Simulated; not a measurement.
# F6K2Ir, a composed functional: a self-consistent calculation at fixed positions

Program: an electronic-structure code (development build), plane waves with its own PAW datasets. The cell is strained, with displaced atoms. It was generated, and needn't be a real material.

## Input

Lengths are in Å, energies in eV and positions fractional. Keys for the starting density, mixing and convergence are left out.

```yaml
crystal:
  lattice:
    - [5.80172, 0.019051, -0.000978]
    - [-2.884361, 4.998632, 0.02682]
    - [-0.000785, 0.024427, 4.670688]
  atoms:
    - { symbol: F, position: [0.116212, 0.784662, 0.220841] }
    - { symbol: F, position: [0.223463, 0.388159, 0.196277] }
    - { symbol: F, position: [0.69433, 0.823318, 0.278816] }
    - { symbol: F, position: [0.874005, 0.206891, 0.791589] }
    - { symbol: F, position: [0.388188, 0.195751, 0.778896] }
    - { symbol: F, position: [0.851671, 0.672703, 0.800208] }
    - { symbol: K, position: [0.332546, 0.697328, 0.715793] }
    - { symbol: K, position: [0.640686, 0.336249, 0.243366] }
    - { symbol: Ir, position: [0.006052, 0.013125, 0.986848] }
kpoints:
  mp_grid: { grid: [2, 2, 2], shift: [0, 0, 0] }
magnetization:
  spin_polarized: false
scf:
  occupations: { method: fermi_dirac, width: 0.0107 }
hamiltonian:
  pseudopotentials: { kind: paw }
  xc:
    exchange: pbe
    correlation: pbe
    exx: { coeff: 0.427, omega: 0.153 }
basis:
  ecutwfc: 420
```

## Result

The hybrid ran on the mesh above. Its free energy and density were then corrected to a 4×4×4 mesh, by adding the change that a PBE run showed between the two meshes.

- Free energy: -19865.8323 eV per cell, -2207.3147 eV per atom (its zero depends on the PAW datasets)
- Valence electrons: 77
- k-points at the start of the run: 8
- Spin: not polarised

Electrons near each atom are the smooth valence density's integral over a sphere (radii in Å: F 0.96, K 1.40, Ir 1.40). The spheres may overlap, only waves up to 11 Å⁻¹ are summed, and the values aren't ionic charges.

| Atom | Electrons |
|---|---|
| F 1 | 6.73 |
| F 2 | 6.71 |
| F 3 | 6.72 |
| F 4 | 6.78 |
| F 5 | 6.72 |
| F 6 | 6.76 |
| K 7 | 7.83 |
| K 8 | 7.86 |
| Ir 9 | 15.95 |

Long-wave Fourier components of the smooth valence density, as the integral over the cell of the density times exp(-iG·r), in electrons:

| h k l | d, Å | Re | Im |
|---|---|---|---|
| 1 0 0 | 5.035 | 12.6 | -0.25 |
| 0 1 0 | 5.008 | 7.63 | 0.85 |
| 1 -1 0 | 5.006 | 13.0 | -2.46 |
| 0 0 1 | 4.670 | 18.7 | 0.73 |
| 0 1 1 | 3.434 | 12.4 | -0.95 |
| 1 0 1 | 3.433 | 14.6 | 0.38 |
| 1 -1 -1 | 3.425 | 11.5 | 1.21 |
| 1 0 -1 | 3.416 | 13.3 | -2.31 |
| 1 -1 1 | 3.405 | 11.5 | -5.18 |
| 0 1 -1 | 3.398 | 5.79 | -7.49 |
| 1 1 0 | 2.902 | 8.47 | 6.91 |
| 2 -1 0 | 2.901 | 9.03 | 4.19 |
| 1 -2 0 | 2.885 | 8.25 | 1.22 |
| 2 0 0 | 2.517 | -3.58 | 3.74 |

This state isn't known to be the ground state.
